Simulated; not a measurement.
# S6Bi4Ge2, PBE: a self-consistent calculation at fixed positions

Program: an electronic-structure code (development build), plane waves with its own PAW datasets. The cell is a known structure type with other elements put in, then strained and with its atoms displaced. It was generated, and needn't be a real material.

## Input

Lengths are in Å, energies in eV and positions fractional. Keys for the starting density, mixing and convergence are left out.

```yaml
crystal:
  lattice:
    - [-0.091704, 3.818821, 0.063393]
    - [11.61697, -2.184917, -0.083163]
    - [0.555306, -0.134179, -7.294314]
  atoms:
    - { symbol: S, position: [0.107984, 0.181778, 0.982774] }
    - { symbol: S, position: [0.891859, 0.832908, 0.998905] }
    - { symbol: Bi, position: [0.522269, 0.011688, 0.752975] }
    - { symbol: Bi, position: [0.510196, 0.987412, 0.24767] }
    - { symbol: Bi, position: [0.349028, 0.672727, 0.778354] }
    - { symbol: Bi, position: [0.67815, 0.327539, 0.207137] }
    - { symbol: Ge, position: [0.147696, 0.296314, 0.724083] }
    - { symbol: Ge, position: [0.853311, 0.69298, 0.294982] }
    - { symbol: S, position: [0.09693, 0.177297, 0.478636] }
    - { symbol: S, position: [0.926986, 0.814847, 0.531008] }
    - { symbol: S, position: [0.71571, 0.440369, 0.715899] }
    - { symbol: S, position: [0.301367, 0.56971, 0.289279] }
kpoints:
  mp_grid: { grid: [5, 2, 3], shift: [0.5, 0.0, 0.5] }
magnetization:
  spin_polarized: false
scf:
  occupations: { method: fermi_dirac }
  lower_state_search: "off"
hamiltonian:
  pseudopotentials: { kind: paw }
  xc: pbe
basis:
  ecutwfc: 420
```

## Result

- Free energy: -63587.6847 eV per cell, -5298.9737 eV per atom (its zero depends on the PAW datasets)
- Energy extrapolated to zero smearing: -63587.5872 eV per cell
- Valence electrons: 124
- k-points at the start of the run: 16
- Spin: not polarised

Electrons near each atom are the smooth valence density's integral over a sphere (radii in Å: S 1.32, Bi 1.40, Ge 1.40). The spheres may overlap, only waves up to 11 Å⁻¹ are summed, and the values aren't ionic charges.

| Atom | Electrons |
|---|---|
| S 1 | 5.23 |
| S 2 | 5.08 |
| Bi 3 | 12.59 |
| Bi 4 | 12.59 |
| Bi 5 | 12.54 |
| Bi 6 | 12.54 |
| Ge 7 | 12.93 |
| Ge 8 | 12.89 |
| S 9 | 5.14 |
| S 10 | 5.18 |
| S 11 | 5.14 |
| S 12 | 5.24 |

Long-wave Fourier components of the smooth valence density, as its integral over the cell times exp(-iG·r), in electrons:

| h k l | d, Å | Re | Im |
|---|---|---|---|
| 0 1 0 | 11.525 | 5.95 | 0.01 |
| 0 0 1 | 7.289 | -1.70 | 1.55 |
| 0 1 1 | 6.393 | 8.39 | -1.94 |
| 0 1 -1 | 5.951 | -4.14 | -3.33 |
| 0 2 0 | 5.763 | -14.3 | -1.33 |
| 0 2 1 | 4.705 | 1.50 | 1.45 |
| 0 2 -1 | 4.356 | 0.25 | 4.12 |
| 0 3 0 | 3.842 | 39.6 | 2.58 |
| 1 -1 0 | 3.790 | -5.71 | 2.18 |
| 1 0 0 | 3.736 | -6.26 | 2.36 |
| 0 0 2 | 3.644 | -47.1 | 1.39 |
| 0 1 2 | 3.557 | -7.50 | 0.11 |
| 0 3 1 | 3.515 | 1.89 | -0.29 |
| 1 -2 0 | 3.479 | -17.1 | 2.01 |

This state isn't known to be the ground state.
